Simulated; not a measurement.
# Cu2Bi4S8K2, r2SCAN: a self-consistent calculation at fixed positions

Program: an electronic-structure code (development build), plane waves with its own PAW datasets. The cell is strained, with displaced atoms. It was generated, and needn't be a real material.

## Input

Lengths are in Å, energies in eV and positions fractional. Keys for the starting density, mixing and convergence are left out.

```yaml
crystal:
  lattice:
    - [3.983482, 0.017281, 0.014288]
    - [1.962198, -6.964565, 0.032839]
    - [-0.05059, 0.053215, -14.640316]
  atoms:
    - { symbol: Cu, position: [0.135742, 0.708455, 0.521987] }
    - { symbol: Cu, position: [0.854164, 0.304434, 0.014769] }
    - { symbol: Bi, position: [0.383983, 0.229046, 0.821494] }
    - { symbol: Bi, position: [0.600772, 0.762907, 0.326172] }
    - { symbol: S, position: [0.228894, 0.48685, 0.369314] }
    - { symbol: S, position: [0.72908, 0.524984, 0.86949] }
    - { symbol: S, position: [0.268737, 0.464434, 0.638573] }
    - { symbol: S, position: [0.745661, 0.537111, 0.139779] }
    - { symbol: Bi, position: [0.650805, 0.695448, 0.704631] }
    - { symbol: Bi, position: [0.335057, 0.314157, 0.208021] }
    - { symbol: S, position: [0.025771, 0.970297, 0.771895] }
    - { symbol: S, position: [0.996632, 0.029635, 0.279432] }
    - { symbol: K, position: [0.112693, 0.781209, 0.99187] }
    - { symbol: K, position: [0.888878, 0.214423, 0.494773] }
    - { symbol: S, position: [0.45029, 0.131627, 0.999191] }
    - { symbol: S, position: [0.559983, 0.856129, 0.502637] }
kpoints:
  mp_grid: { grid: [5, 3, 2], shift: [0.5, 0.5, 0.0] }
magnetization:
  spin_polarized: false
scf:
  occupations: { method: fermi_dirac, width: 0.0333 }
  lower_state_search: "off"
hamiltonian:
  pseudopotentials: { kind: paw }
  xc: r2scan
basis:
  ecutwfc: 500
```

## Result

- Free energy: -73248.2807 eV per cell, -4578.0175 eV per atom (its zero depends on the PAW datasets)
- Energy extrapolated to zero smearing: -73248.2807 eV per cell
- Valence electrons: 164
- k-points at the start of the run: 16
- Spin: not polarised

Electrons near each atom are the smooth valence density's integral over a sphere (radii in Å: Cu 1.40, Bi 1.40, S 1.32, K 1.40). The spheres may overlap, only waves up to 11 Å⁻¹ are summed, and the values aren't ionic charges.

| Atom | Electrons |
|---|---|
| Cu 1 | 18.64 |
| Cu 2 | 18.51 |
| Bi 3 | 12.58 |
| Bi 4 | 12.61 |
| S 5 | 5.31 |
| S 6 | 5.28 |
| S 7 | 5.32 |
| S 8 | 5.31 |
| Bi 9 | 12.61 |
| Bi 10 | 12.61 |
| S 11 | 5.29 |
| S 12 | 5.26 |
| K 13 | 7.83 |
| K 14 | 7.82 |
| S 15 | 5.36 |
| S 16 | 5.43 |

Long-wave Fourier components of the smooth valence density, as its integral over the cell times exp(-iG·r), in electrons:

| h k l | d, Å | Re | Im |
|---|---|---|---|
| 0 0 1 | 14.640 | -0.87 | 1.24 |
| 0 0 2 | 7.320 | 10.8 | 3.78 |
| 0 1 0 | 6.973 | -17.5 | 1.52 |
| 0 1 -1 | 6.313 | 4.43 | -42.6 |
| 0 1 1 | 6.277 | -7.06 | -39.9 |
| 0 1 -2 | 5.067 | -2.96 | -10.5 |
| 0 1 2 | 5.030 | -0.43 | 11.9 |
| 0 0 3 | 4.880 | 1.95 | 2.23 |
| 0 1 -3 | 4.012 | 0.55 | 8.49 |
| 0 1 3 | 3.984 | -2.71 | 6.35 |
| 1 0 0 | 3.839 | 3.77 | -0.87 |
| 1 1 0 | 3.821 | 1.25 | -1.80 |
| 1 0 -1 | 3.718 | -0.19 | 14.5 |
| 1 0 1 | 3.709 | -1.19 | 13.2 |

This state isn't known to be the ground state.
